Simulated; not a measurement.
# As2S2Br2ZnAgF3, r2SCAN: a self-consistent calculation at fixed positions

Program: an electronic-structure code (development build), plane waves with its own PAW datasets. The cell is a stack of two films. It was generated, and needn't be a real material.

## Input

Lengths are in Å, energies in eV and positions fractional. Keys for the starting density, mixing and convergence are left out.

```yaml
crystal:
  lattice:
    - [3.862184, -0.036271, 0.031087]
    - [0.078645, -8.361453, 0.087518]
    - [0.051604, -0.067003, 6.322798]
  atoms:
    - { symbol: As, position: [0.229462, 0.560895, 0.135083] }
    - { symbol: As, position: [0.800667, 0.59706, 0.462566] }
    - { symbol: S, position: [0.808457, 0.208328, 0.160785] }
    - { symbol: S, position: [0.303314, 0.947353, 0.479251] }
    - { symbol: Br, position: [0.760231, 0.840445, 0.121472] }
    - { symbol: Br, position: [0.231212, 0.302455, 0.456404] }
    - { symbol: Zn, position: [0.186171, 0.070585, 0.896251] }
    - { symbol: Ag, position: [0.685345, 0.37937, 0.787664] }
    - { symbol: F, position: [0.201042, 0.850131, 0.764489] }
    - { symbol: F, position: [0.238826, 0.563209, 0.90427] }
    - { symbol: F, position: [0.692032, 0.049762, 0.893885] }
kpoints:
  mp_grid: { grid: [5, 2, 3], shift: [0.5, 0.5, 0.5] }
magnetization:
  spin_polarized: false
scf:
  occupations: { method: fermi_dirac }
  lower_state_search: "off"
hamiltonian:
  pseudopotentials: { kind: paw }
  xc: r2scan
basis:
  ecutwfc: 500
```

## Result

- Free energy: -30475.1604 eV per cell, -2770.4691 eV per atom (its zero depends on the PAW datasets)
- Energy extrapolated to zero smearing: -30475.0711 eV per cell
- Valence electrons: 108
- k-points at the start of the run: 15
- Spin: not polarised

Electrons near each atom are the smooth valence density's integral over a sphere (radii in Å: As 1.40, S 1.32, Br 1.40, Zn 1.40, Ag 1.40, F 0.96). The spheres may overlap, only waves up to 11 Å⁻¹ are summed, and the values aren't ionic charges.

| Atom | Electrons |
|---|---|
| As 1 | 15.80 |
| As 2 | 13.64 |
| S 3 | 5.12 |
| S 4 | 4.95 |
| Br 5 | 6.06 |
| Br 6 | 6.01 |
| Zn 7 | 11.40 |
| Ag 8 | 17.93 |
| F 9 | 6.66 |
| F 10 | 7.12 |
| F 11 | 6.78 |

Long-wave Fourier components of the smooth valence density, as its integral over the cell times exp(-iG·r), in electrons:

| h k l | d, Å | Re | Im |
|---|---|---|---|
| 0 1 0 | 8.359 | -15.2 | -1.85 |
| 0 0 1 | 6.321 | 15.8 | 14.0 |
| 0 1 1 | 5.093 | 18.9 | 1.53 |
| 0 1 -1 | 4.992 | -4.23 | -11.8 |
| 0 2 0 | 4.179 | 21.1 | -6.52 |
| 1 0 0 | 3.861 | 3.89 | -1.39 |
| 1 1 0 | 3.530 | 10.3 | -1.69 |
| 0 2 1 | 3.520 | -6.22 | -0.64 |
| 1 -1 0 | 3.481 | -7.94 | -12.2 |
| 0 2 -1 | 3.453 | 27.0 | -9.83 |
| 1 0 1 | 3.319 | -4.60 | -16.6 |
| 1 0 -1 | 3.272 | 3.35 | -6.02 |
| 0 0 2 | 3.161 | 0.37 | 17.0 |
| 1 1 1 | 3.113 | 28.6 | 33.3 |

This state isn't known to be the ground state.
